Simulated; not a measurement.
# Eu2Mn2P2Se2, PBE: a self-consistent calculation at fixed positions

Program: an electronic-structure code (development build), plane waves with its own PAW datasets. The cell is a known structure type with other elements put in, at an estimated volume. It was generated, and needn't be a real material.

## Input

Lengths are in Å, energies in eV and positions fractional. Keys for the starting density, mixing and convergence are left out.

```yaml
crystal:
  lattice:
    - [4.235609, 0.0, 0.0]
    - [0.0, 4.235609, 0.0]
    - [0.0, 0.0, 9.409113]
  atoms:
    - { symbol: Eu, position: [0.5, 0.0, 0.16119] }
    - { symbol: Eu, position: [0.0, 0.5, 0.83881] }
    - { symbol: Mn, position: [0.0, 0.0, 0.5] }
    - { symbol: Mn, position: [0.5, 0.5, 0.5] }
    - { symbol: P, position: [0.0, 0.5, 0.3411] }
    - { symbol: P, position: [0.5, 0.0, 0.6589] }
    - { symbol: Se, position: [0.0, 0.0, 0.0] }
    - { symbol: Se, position: [0.5, 0.5, 0.0] }
kpoints:
  mp_grid: { grid: [4, 4, 2], shift: [0.5, 0.5, 0.5] }
magnetization:
  spin_polarized: false
scf:
  occupations: { method: fermi_dirac, width: 0.0663 }
  lower_state_search: "off"
hamiltonian:
  pseudopotentials: { kind: paw }
  xc: pbe
basis:
  ecutwfc: 420
```

## Result

- Free energy: -37769.3746 eV per cell, -4721.1718 eV per atom (its zero depends on the PAW datasets)
- Energy extrapolated to zero smearing: -37768.8761 eV per cell
- Valence electrons: 106
- k-points at the start of the run: 3
- Spin: not polarised

Electrons near each atom are the smooth valence density's integral over a sphere (radii in Å: Eu 1.40, Mn 1.40, P 1.39, Se 1.40). The spheres may overlap, only waves up to 11 Å⁻¹ are summed, and the values aren't ionic charges.

| Atom | Electrons |
|---|---|
| Eu 1 | 15.05 |
| Eu 2 | 15.05 |
| Mn 3 | 14.15 |
| Mn 4 | 14.15 |
| P 5 | 4.35 |
| P 6 | 4.35 |
| Se 7 | 15.46 |
| Se 8 | 15.46 |

Long-wave Fourier components of the smooth valence density, as its integral over the cell times exp(-iG·r), in electrons:

| h k l | d, Å | Re | Im |
|---|---|---|---|
| 0 0 1 | 9.409 | 13.7 | 0.00 |
| 0 0 2 | 4.705 | 38.4 | 0.00 |
| 0 1 1 | 3.862 | 0.00 | -15.2 |
| 0 1 -1 | 3.862 | 0.00 | 15.2 |
| 1 0 1 | 3.862 | 0.00 | 15.2 |
| 1 0 -1 | 3.862 | 0.00 | -15.2 |
| 0 1 2 | 3.148 | 0.00 | -21.6 |
| 0 1 -2 | 3.148 | 0.00 | 21.6 |
| 1 0 2 | 3.148 | 0.00 | 21.6 |
| 1 0 -2 | 3.148 | 0.00 | -21.6 |
| 0 0 3 | 3.136 | -14.9 | 0.00 |
| 1 1 0 | 2.995 | 19.8 | 0.00 |
| 1 -1 0 | 2.995 | 19.8 | 0.00 |
| 1 1 1 | 2.854 | -6.96 | 0.00 |

This state isn't known to be the ground state.
